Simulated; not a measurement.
# O3Bi2IV, r2SCAN with spin-orbit coupling: a self-consistent calculation at fixed positions

Program: an electronic-structure code (development build), plane waves with its own PAW datasets. The cell is a crystal's, with a point defect. It was generated, and needn't be a real material.

## Input

Lengths are in Å, energies in eV and positions fractional. Keys for the starting density, mixing and convergence are left out.

```yaml
crystal:
  lattice:
    - [3.702957, 0.019242, 0.031829]
    - [0.019242, 3.769788, 0.000599]
    - [0.078182, 0.00147, 9.201497]
  atoms:
    - { symbol: O, position: [0.99942, 0.443031, 0.139305] }
    - { symbol: O, position: [0.517805, 0.013938, 0.131013] }
    - { symbol: O, position: [0.570834, 0.00879, 0.836598] }
    - { symbol: Bi, position: [0.492961, 0.463659, 0.250331] }
    - { symbol: Bi, position: [0.524327, 0.488779, 0.741495] }
    - { symbol: I, position: [0.962443, 0.965084, 0.50892] }
    - { symbol: V, position: [0.017295, 0.017971, 0.01152], spin: 2, spin_axis: [0.76989, -0.61691, -0.16337] }
kpoints:
  mp_grid: { grid: [5, 5, 2], shift: [0.0, 0.5, 0.5] }
magnetization:
  noncollinear: true
  spin_orbit: true
scf:
  occupations: { method: gaussian, width: 0.0304 }
hamiltonian:
  pseudopotentials: { kind: paw_fr }
  xc: r2scan
basis:
  ecutwfc: 500
```

## Result

- Free energy: -36891.1406 eV per cell, -5270.1629 eV per atom (its zero depends on the PAW datasets)
- Energy extrapolated to zero smearing: -36891.1403 eV per cell
- Valence electrons: 78
- k-points at the start of the run: 50
- Spin: spinor wavefunctions
- Total spin moment of the cell: about (1.9, -1.6, -0.4) μB

Electrons near each atom are the smooth valence density's integral over a sphere (radii in Å: O 0.95, Bi 1.40, I 1.40, V 1.40). The spheres may overlap, only waves up to 11 Å⁻¹ are summed, and the values aren't ionic charges. The spin moments are the program's own, under a smooth weight round each atom that overlaps its neighbours', so an atom can show some of a neighbour's spin and they needn't add up to the total.

| Atom | Electrons | Spin moment (x, y, z), μB |
|---|---|---|
| O 1 | 5.81 | 0.10, -0.08, -0.02 |
| O 2 | 5.79 | 0.08, -0.06, -0.02 |
| O 3 | 5.74 | 0.02, -0.02, 0.00 |
| Bi 4 | 13.02 | 0.01, -0.01, 0.00 |
| Bi 5 | 12.95 | -0.03, 0.02, 0.00 |
| I 6 | 15.17 | 0.00, 0.00, 0.00 |
| V 7 | 11.97 | 1.66, -1.32, -0.35 |

Long-wave Fourier components of the smooth valence density, as its integral over the cell times exp(-iG·r), in electrons:

| h k l | d, Å | Re | Im |
|---|---|---|---|
| 0 0 1 | 9.200 | 6.18 | -3.72 |
| 0 0 2 | 4.600 | -2.14 | -9.96 |
| 0 1 0 | 3.770 | 7.47 | -3.80 |
| 1 0 0 | 3.702 | -2.37 | 5.52 |
| 0 1 1 | 3.488 | -1.56 | -1.27 |
| 0 1 -1 | 3.488 | 4.41 | -8.81 |
| 1 0 1 | 3.455 | -7.22 | -6.08 |
| 1 0 -1 | 3.415 | -0.51 | 1.61 |
| 0 0 3 | 3.067 | -12.6 | -4.95 |
| 0 1 2 | 2.916 | 29.4 | 5.87 |
| 0 1 -2 | 2.916 | 32.7 | 1.78 |
| 1 0 2 | 2.909 | 33.1 | -5.33 |
| 1 0 -2 | 2.861 | 34.3 | 4.69 |
| 1 1 0 | 2.655 | 17.3 | 4.87 |

This state isn't known to be the ground state.
